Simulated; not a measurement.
# C8Sc6Ni2, PBE: a self-consistent calculation at fixed positions

Program: an electronic-structure code (development build), plane waves with its own PAW datasets. The cell is a known structure type with other elements put in, then strained and with its atoms displaced. It was generated, and needn't be a real material.

## Input

Lengths are in Å, energies in eV and positions fractional. Keys for the starting density, mixing and convergence are left out.

```yaml
crystal:
  lattice:
    - [5.298769, -0.109459, -0.053664]
    - [2.769026, -5.765505, 0.024953]
    - [1.454356, 0.016711, -5.290502]
  atoms:
    - { symbol: C, position: [0.290685, 0.276304, 0.923464] }
    - { symbol: C, position: [0.474596, 0.243567, 0.092529] }
    - { symbol: C, position: [0.708386, 0.729588, 0.092336] }
    - { symbol: C, position: [0.527715, 0.753896, 0.917718] }
    - { symbol: C, position: [0.050855, 0.745924, 0.425288] }
    - { symbol: C, position: [0.205682, 0.747129, 0.589998] }
    - { symbol: C, position: [0.968593, 0.235816, 0.585201] }
    - { symbol: C, position: [0.797672, 0.255013, 0.416162] }
    - { symbol: Sc, position: [0.18129, 0.626137, 0.997273] }
    - { symbol: Sc, position: [0.822094, 0.379578, 0.007915] }
    - { symbol: Sc, position: [0.326133, 0.379243, 0.505089] }
    - { symbol: Sc, position: [0.699604, 0.609117, 0.476907] }
    - { symbol: Sc, position: [0.745675, 0.999346, 0.760876] }
    - { symbol: Sc, position: [0.247443, 0.988451, 0.234688] }
    - { symbol: Ni, position: [0.277181, 0.00761, 0.731235] }
    - { symbol: Ni, position: [0.739847, 0.005287, 0.261765] }
kpoints:
  mp_grid: { grid: [4, 3, 4], shift: [0.0, 0.5, 0.5] }
magnetization:
  spin_polarized: false
scf:
  occupations: { method: methfessel_paxton, width: 0.0122 }
  lower_state_search: "off"
hamiltonian:
  pseudopotentials: { kind: paw }
  xc: pbe
basis:
  ecutwfc: 420
```

## Result

- Free energy: -26505.8902 eV per cell, -1656.6181 eV per atom (its zero depends on the PAW datasets)
- Energy extrapolated to zero smearing: -26505.8903 eV per cell
- Valence electrons: 134
- k-points at the start of the run: 24
- Spin: not polarised

Electrons near each atom are the smooth valence density's integral over a sphere (radii in Å: C 1.06, Sc 1.40, Ni 1.38). The spheres may overlap, only waves up to 11 Å⁻¹ are summed, and the values aren't ionic charges.

| Atom | Electrons |
|---|---|
| C 1 | 4.25 |
| C 2 | 4.24 |
| C 3 | 4.25 |
| C 4 | 4.21 |
| C 5 | 4.33 |
| C 6 | 4.34 |
| C 7 | 4.24 |
| C 8 | 4.32 |
| Sc 9 | 10.28 |
| Sc 10 | 10.27 |
| Sc 11 | 10.28 |
| Sc 12 | 10.25 |
| Sc 13 | 10.34 |
| Sc 14 | 10.39 |
| Ni 15 | 18.46 |
| Ni 16 | 18.46 |

Long-wave Fourier components of the smooth valence density, as its integral over the cell times exp(-iG·r), in electrons:

| h k l | d, Å | Re | Im |
|---|---|---|---|
| 0 1 0 | 5.706 | 23.7 | -0.84 |
| 0 0 1 | 5.275 | -1.65 | -1.52 |
| 1 1 0 | 4.729 | -2.54 | 0.46 |
| 1 0 0 | 4.574 | -3.06 | 0.29 |
| 1 1 1 | 4.057 | 14.7 | -3.05 |
| 1 0 1 | 3.995 | 21.3 | -1.26 |
| 0 1 -1 | 3.909 | -2.69 | -0.19 |
| 0 1 1 | 3.838 | -0.85 | 1.76 |
| 1 1 -1 | 3.154 | -16.6 | 2.82 |
| 1 2 0 | 3.115 | -2.06 | 0.77 |
| 1 0 -1 | 3.088 | -18.9 | 1.39 |
| 1 -1 0 | 2.984 | -4.41 | -1.15 |
| 1 2 1 | 2.883 | 1.25 | -4.17 |
| 0 2 0 | 2.853 | 22.7 | -1.48 |

This state isn't known to be the ground state.
